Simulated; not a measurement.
# Al2Rh4Hg, r2SCAN with spin-orbit coupling: a self-consistent calculation at fixed positions

Program: an electronic-structure code (development build), plane waves with its own PAW datasets. The cell is a known structure type with other elements put in, at an estimated volume. It was generated, and needn't be a real material.

## Input

Lengths are in Å, energies in eV and positions fractional. Keys for the starting density, mixing and convergence are left out.

```yaml
crystal:
  lattice:
    - [0.0, 4.923226, 0.0]
    - [4.923226, 0.0, 0.0]
    - [2.461613, 2.461613, -4.965046]
  atoms:
    - { symbol: Al, position: [0.75, 0.25, 0.5] }
    - { symbol: Rh, position: [0.375, 0.375, 0.75] }
    - { symbol: Rh, position: [0.625, 0.125, 0.25] }
    - { symbol: Rh, position: [0.875, 0.875, 0.75] }
    - { symbol: Rh, position: [0.125, 0.625, 0.25] }
    - { symbol: Hg, position: [0.0, 0.0, 0.0] }
    - { symbol: Al, position: [0.5, 0.5, 0.0] }
kpoints:
  mp_grid: { grid: [4, 4, 4], shift: [0.0, 0.0, 0.5] }
magnetization:
  noncollinear: true
  spin_orbit: true
scf:
  occupations: { method: fermi_dirac }
hamiltonian:
  pseudopotentials: { kind: paw_fr }
  xc: r2scan
basis:
  ecutwfc: 500
```

## Result

- Free energy: -40503.7341 eV per cell, -5786.2477 eV per atom (its zero depends on the PAW datasets)
- Energy extrapolated to zero smearing: -40503.6580 eV per cell
- Valence electrons: 94
- k-points at the start of the run: 64 (the crystal's symmetry wasn't imposed)
- Spin: spinor wavefunctions, with every site's spin moment under 0.01 μB

Electrons near each atom are the smooth valence density's integral over a sphere (radii in Å: Al 1.40, Rh 1.40, Hg 1.40). The spheres may overlap, only waves up to 11 Å⁻¹ are summed, and the values aren't ionic charges.

| Atom | Electrons |
|---|---|
| Al 1 | 3.79 |
| Rh 2 | 16.90 |
| Rh 3 | 16.90 |
| Rh 4 | 16.90 |
| Rh 5 | 16.90 |
| Hg 6 | 20.23 |
| Al 7 | 3.79 |

Long-wave Fourier components of the smooth valence density, as its integral over the cell times exp(-iG·r), in electrons:

| h k l | d, Å | Re | Im |
|---|---|---|---|
| 0 0 1 | 4.965 | 16.6 | 0.00 |
| 0 1 0 | 4.411 | 14.3 | -1.55 |
| 0 1 1 | 4.411 | 14.3 | 1.55 |
| 1 0 0 | 4.411 | 14.3 | 1.55 |
| 1 0 1 | 4.411 | 14.3 | -1.55 |
| 1 1 1 | 3.481 | 13.8 | 0.00 |
| 1 -1 0 | 3.481 | 13.8 | 0.00 |
| 1 1 0 | 2.850 | 12.8 | 41.2 |
| 1 1 2 | 2.850 | 12.8 | -41.2 |
| 1 -1 1 | 2.850 | 12.8 | 41.2 |
| 1 -1 -1 | 2.850 | 12.8 | -41.2 |
| 0 1 2 | 2.747 | 11.1 | -0.26 |
| 0 1 -1 | 2.747 | 11.1 | 0.26 |
| 1 0 2 | 2.747 | 11.1 | 0.26 |

This state isn't known to be the ground state.
